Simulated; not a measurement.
# CeIrPd2Te, PBE: a self-consistent calculation at fixed positions

Program: an electronic-structure code (development build), plane waves with its own PAW datasets. The cell is a crystal's, with a point defect. It was generated, and needn't be a real material.

## Input

Lengths are in Å, energies in eV and positions fractional. Keys for the starting density, mixing and convergence are left out.

```yaml
crystal:
  lattice:
    - [4.652485, -0.011712, 0.034751]
    - [-0.011712, 4.650611, -0.024778]
    - [0.034751, -0.024778, 4.646291]
  atoms:
    - { symbol: Ce, position: [0.996244, 0.998536, 0.005314] }
    - { symbol: Ir, position: [0.995498, 0.503551, 0.487059] }
    - { symbol: Pd, position: [0.48879, 0.994467, 0.50299] }
    - { symbol: Pd, position: [0.497421, 0.507194, 0.999473] }
    - { symbol: Te, position: [0.503672, 0.512843, 0.503751] }
kpoints:
  mp_grid: { grid: [4, 4, 4], shift: [0.0, 0.5, 0.5] }
magnetization:
  spin_polarized: false
scf:
  occupations: { method: fermi_dirac, width: 0.0248 }
  lower_state_search: "off"
hamiltonian:
  pseudopotentials: { kind: paw }
  xc: pbe
basis:
  ecutwfc: 420
```

## Result

- Free energy: -39434.4630 eV per cell, -7886.8926 eV per atom (its zero depends on the PAW datasets)
- Energy extrapolated to zero smearing: -39434.4511 eV per cell
- Valence electrons: 81
- k-points at the start of the run: 32
- Spin: not polarised

Electrons near each atom are the smooth valence density's integral over a sphere (radii in Å: Ce 1.40, Ir 1.40, Pd 1.40, Te 1.40). The spheres may overlap, only waves up to 11 Å⁻¹ are summed, and the values aren't ionic charges.

| Atom | Electrons |
|---|---|
| Ce 1 | 9.20 |
| Ir 2 | 16.34 |
| Pd 3 | 17.72 |
| Pd 4 | 17.71 |
| Te 5 | 15.41 |

Long-wave Fourier components of the smooth valence density, as its integral over the cell times exp(-iG·r), in electrons:

| h k l | d, Å | Re | Im |
|---|---|---|---|
| 1 0 0 | 4.652 | -20.9 | -0.43 |
| 0 1 0 | 4.650 | -18.2 | 2.58 |
| 0 0 1 | 4.646 | -18.2 | -0.74 |
| 1 0 1 | 3.312 | 4.46 | -1.37 |
| 0 1 -1 | 3.304 | 1.14 | -1.55 |
| 1 -1 0 | 3.297 | 4.37 | 0.42 |
| 1 1 0 | 3.281 | 4.36 | -2.64 |
| 0 1 1 | 3.269 | 1.04 | -0.22 |
| 1 0 -1 | 3.263 | 4.28 | 1.84 |
| 1 -1 1 | 2.712 | 25.5 | 1.69 |
| 1 1 1 | 2.684 | 25.3 | 2.52 |
| 1 1 -1 | 2.676 | 25.1 | 1.24 |
| 1 -1 -1 | 2.666 | 25.1 | 0.40 |
| 2 0 0 | 2.326 | 35.3 | 1.80 |

This state isn't known to be the ground state.
